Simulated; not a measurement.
# FeKS2O8, PBE +U: a self-consistent calculation at fixed positions

Program: an electronic-structure code (development build), plane waves with its own PAW datasets. The cell matches entry 9000286 of the Crystallography Open Database, at 1.040 times its volume per atom.

## Input

Lengths are in Å, energies in eV and positions fractional. Keys for the starting density, mixing and convergence are left out.

```yaml
crystal:
  lattice:
    - [4.12884377, 2.61510325, 0.0]
    - [4.12884377, -2.61510325, 0.0]
    - [0.67566122, 0.0, -7.93005491]
  atoms:
    - { symbol: Fe, position: [0.0, 0.0, 0.0], spin: 4.0 }
    - { symbol: K, position: [0.0, 0.0, 0.5], spin: 0.0 }
    - { symbol: S, position: [0.37, 0.37, 0.798], spin: 0.0 }
    - { symbol: S, position: [0.63, 0.63, 0.202], spin: 0.0 }
    - { symbol: O, position: [0.2369, 0.2369, 0.9372], spin: 0.0 }
    - { symbol: O, position: [0.7631, 0.7631, 0.0628], spin: 0.0 }
    - { symbol: O, position: [0.3124, 0.3124, 0.63], spin: 0.0 }
    - { symbol: O, position: [0.6876, 0.6876, 0.37], spin: 0.0 }
    - { symbol: O, position: [0.7071, 0.2411, 0.819], spin: 0.0 }
    - { symbol: O, position: [0.7589, 0.2929, 0.181], spin: 0.0 }
    - { symbol: O, position: [0.2929, 0.7589, 0.181], spin: 0.0 }
    - { symbol: O, position: [0.2411, 0.7071, 0.819], spin: 0.0 }
kpoints:
  mp_grid: { grid: [4, 4, 3], shift: [0.5, 0.5, 0.5] }
magnetization:
  spin_polarized: true
scf:
  occupations: { method: fermi_dirac }
  lower_state_search: "off"
hamiltonian:
  pseudopotentials: { kind: paw }
  xc: pbe
  hubbard: { projectors: atomic, sites: [{ species: Fe, l: d, u_eff: 4.12 }] }
basis:
  ecutwfc: 420
```

## Result

- Free energy: -12358.0281 eV per cell, -1029.8357 eV per atom (its zero depends on the PAW datasets)
- Energy extrapolated to zero smearing: -12358.0280 eV per cell
- Valence electrons: 85
- k-points at the start of the run: 16
- Spin: collinear
- Total spin moment of the cell: about 5.0 μB

Electrons near each atom are the smooth valence density's integral over a sphere (radii in Å: Fe 1.40, K 1.40, S 1.32, O 0.95). The spheres may overlap, only waves up to 11 Å⁻¹ are summed, and the values aren't ionic charges. The spin moments are the program's own, from other spheres that don't overlap.

| Atom | Electrons | Spin moment, μB |
|---|---|---|
| Fe 1 | 15.57 | 3.94 |
| K 2 | 7.81 | 0.00 |
| S 3 | 9.89 | 0.01 |
| S 4 | 9.89 | 0.01 |
| O 5 | 5.96 | 0.07 |
| O 6 | 5.96 | 0.07 |
| O 7 | 5.93 | 0.03 |
| O 8 | 5.93 | 0.03 |
| O 9 | 5.93 | 0.08 |
| O 10 | 5.93 | 0.08 |
| O 11 | 5.93 | 0.08 |
| O 12 | 5.93 | 0.08 |

Eigenvalues of the Hubbard occupation matrices (spin up; spin down):

- Fe 1 3d: 0.99 0.99 1.00 1.00 1.00; 0.10 0.14 0.15 0.35 0.35

Long-wave Fourier components of the smooth valence density, as its integral over the cell times exp(-iG·r), in electrons:

| h k l | d, Å | Re | Im |
|---|---|---|---|
| 0 0 1 | 7.930 | 22.3 | 0.00 |
| 0 1 0 | 4.414 | 9.19 | 0.00 |
| 1 0 0 | 4.414 | 9.19 | 0.00 |
| 1 1 0 | 4.114 | 20.6 | 0.00 |
| 0 0 2 | 3.965 | 6.67 | 0.00 |
| 0 1 1 | 3.934 | 23.2 | 0.00 |
| 1 0 1 | 3.934 | 23.2 | 0.00 |
| 1 1 1 | 3.785 | -6.38 | 0.00 |
| 0 1 -1 | 3.784 | -7.72 | 0.00 |
| 1 0 -1 | 3.784 | -7.72 | 0.00 |
| 1 1 -1 | 3.531 | 25.2 | 0.00 |
| 0 1 2 | 3.019 | 20.7 | 0.00 |
| 1 0 2 | 3.019 | 20.7 | 0.00 |
| 1 1 2 | 2.984 | 0.09 | 0.00 |

This state isn't known to be the ground state.
